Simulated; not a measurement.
# CuF3K, r2SCAN +U: a self-consistent calculation at fixed positions

Program: an electronic-structure code (development build), plane waves with its own PAW datasets. The cell is a known structure type with other elements put in, at an estimated volume. It was generated, and needn't be a real material.

## Input

Lengths are in Å, energies in eV and positions fractional. Keys for the starting density, mixing and convergence are left out.

```yaml
crystal:
  lattice:
    - [4.16048715, 0.0, 0.0]
    - [0.0, 4.16048715, 0.0]
    - [0.0, 0.0, 4.16048715]
  atoms:
    - { symbol: Cu, position: [0.0, 0.0, 0.0], spin: 1.0 }
    - { symbol: F, position: [0.5, 0.0, 0.0] }
    - { symbol: F, position: [0.0, 0.5, 0.0] }
    - { symbol: F, position: [0.0, 0.0, 0.5] }
    - { symbol: K, position: [0.5, 0.5, 0.5] }
kpoints:
  mp_grid: { grid: [4, 4, 4], shift: [0.5, 0.5, 0.5] }
magnetization:
  spin_polarized: true
scf:
  occupations: { method: fermi_dirac, width: 0.0113 }
hamiltonian:
  pseudopotentials: { kind: paw }
  xc: r2scan
  hubbard:
    projectors: all-electron-ortho-atomic
    sites: [{ species: Cu, l: d, u_eff: 6.02 }]
basis:
  ecutwfc: 500
```

## Result

- Free energy: -10605.1451 eV per cell, -2121.0290 eV per atom (its zero depends on the PAW datasets)
- Energy extrapolated to zero smearing: -10605.1451 eV per cell
- Valence electrons: 49
- k-points at the start of the run: 32 (the crystal's symmetry wasn't imposed)
- Spin: collinear
- Total spin moment of the cell: about 1.0 μB

Electrons near each atom are the smooth valence density's integral over a sphere (radii in Å: Cu 1.40, F 0.96, K 1.40). The spheres may overlap, only waves up to 11 Å⁻¹ are summed, and the values aren't ionic charges. The spin moments are the program's own, from other spheres that don't overlap.

| Atom | Electrons | Spin moment, μB |
|---|---|---|
| Cu 1 | 18.27 | 0.89 |
| F 2 | 6.73 | 0.06 |
| F 3 | 6.74 | 0.01 |
| F 4 | 6.74 | 0.01 |
| K 5 | 7.73 | 0.00 |

Eigenvalues of the Hubbard occupation matrices (spin up; spin down):

- Cu 1 3d: 0.99 0.99 0.99 0.99 1.00; 0.11 0.99 1.00 1.00 1.00

Long-wave Fourier components of the smooth valence density, as the integral over the cell of the density times exp(-iG·r), in electrons:

| h k l | d, Å | Re | Im |
|---|---|---|---|
| 0 0 1 | 4.160 | 15.9 | 0.00 |
| 0 1 0 | 4.160 | 15.9 | 0.00 |
| 1 0 0 | 4.160 | 16.0 | 0.00 |
| 0 1 1 | 2.942 | 13.6 | 0.00 |
| 0 1 -1 | 2.942 | 13.6 | 0.00 |
| 1 0 1 | 2.942 | 13.7 | 0.00 |
| 1 0 -1 | 2.942 | 13.7 | 0.00 |
| 1 1 0 | 2.942 | 13.7 | 0.00 |
| 1 -1 0 | 2.942 | 13.7 | 0.00 |
| 1 1 1 | 2.402 | -5.42 | 0.00 |
| 1 1 -1 | 2.402 | -5.42 | 0.00 |
| 1 -1 1 | 2.402 | -5.42 | 0.00 |
| 1 -1 -1 | 2.402 | -5.42 | 0.00 |
| 0 0 2 | 2.080 | 27.3 | 0.00 |

This state isn't known to be the ground state.
